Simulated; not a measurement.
# La3Sn7Co2, a composed functional: a self-consistent calculation at fixed positions

Program: an electronic-structure code (development build), plane waves with its own PAW datasets. The cell is strained, with displaced atoms. It was generated, and needn't be a real material.

## Input

Lengths are in Å, energies in eV and positions fractional. Keys for the starting density, mixing and convergence are left out.

```yaml
crystal:
  lattice:
    - [4.572704, -0.090925, -0.024751]
    - [2.55972, -13.77029, -0.279773]
    - [0.024805, -0.089132, -4.529286]
  atoms:
    - { symbol: La, position: [0.157663, 0.623039, 0.014262] }
    - { symbol: La, position: [0.777165, 0.386939, 0.95054] }
    - { symbol: Sn, position: [0.111987, 0.807914, 0.526104] }
    - { symbol: Sn, position: [0.912465, 0.199839, 0.482983] }
    - { symbol: La, position: [0.475395, 0.993207, 0.506728] }
    - { symbol: Sn, position: [0.004333, 0.004921, 0.924134] }
    - { symbol: Sn, position: [0.240966, 0.443397, 0.478231] }
    - { symbol: Sn, position: [0.761495, 0.568673, 0.479024] }
    - { symbol: Sn, position: [0.451535, 0.196664, 0.016822] }
    - { symbol: Sn, position: [0.585881, 0.837234, 0.96049] }
    - { symbol: Co, position: [0.356252, 0.273458, 0.497828] }
    - { symbol: Co, position: [0.675584, 0.749524, 0.492565] }
kpoints:
  mp_grid: { grid: [4, 2, 4], shift: [0.0, 0.5, 0.5] }
magnetization:
  spin_polarized: true
scf:
  occupations: { method: methfessel_paxton, width: 0.0367 }
hamiltonian:
  pseudopotentials: { kind: paw }
  xc:
    exchange: { pbe: { weight: 1.0, kappa: 1.07, mu: 0.143 } }
    correlation: { pbe: 1.0 }
basis:
  ecutwfc: 420
```

## Result

- Free energy: -70437.8621 eV per cell, -5869.8218 eV per atom (its zero depends on the PAW datasets)
- Energy extrapolated to zero smearing: -70437.8624 eV per cell
- Valence electrons: 165
- k-points at the start of the run: 16
- Spin: collinear, with every site's spin moment under 0.01 μB

Electrons near each atom are the smooth valence density's integral over a sphere (radii in Å: La 1.40, Sn 1.40, Co 1.39). The spheres may overlap, only waves up to 11 Å⁻¹ are summed, and the values aren't ionic charges.

| Atom | Electrons |
|---|---|
| La 1 | 8.25 |
| La 2 | 8.23 |
| Sn 3 | 12.44 |
| Sn 4 | 12.35 |
| La 5 | 8.37 |
| Sn 6 | 12.30 |
| Sn 7 | 12.60 |
| Sn 8 | 12.57 |
| Sn 9 | 12.35 |
| Sn 10 | 12.42 |
| Co 11 | 17.02 |
| Co 12 | 16.98 |

Long-wave Fourier components of the smooth valence density, as its integral over the cell times exp(-iG·r), in electrons:

| h k l | d, Å | Re | Im |
|---|---|---|---|
| 0 1 0 | 13.709 | 1.63 | 0.18 |
| 0 2 0 | 6.854 | -25.7 | 7.39 |
| 0 3 0 | 4.570 | -13.9 | 6.53 |
| 1 1 0 | 4.537 | -22.5 | 5.20 |
| 0 0 1 | 4.527 | -35.2 | 5.04 |
| 1 0 0 | 4.479 | -7.72 | 2.21 |
| 0 1 1 | 4.349 | 13.3 | 6.00 |
| 0 1 -1 | 4.249 | 20.2 | -9.72 |
| 1 2 0 | 4.153 | 26.8 | -11.0 |
| 1 -1 0 | 4.024 | 19.3 | -3.40 |
| 0 2 1 | 3.846 | 14.5 | 0.71 |
| 0 2 -1 | 3.712 | 27.2 | -5.89 |
| 1 3 0 | 3.581 | 13.1 | -10.4 |
| 1 -2 0 | 3.444 | 10.2 | 4.23 |

This state isn't known to be the ground state.
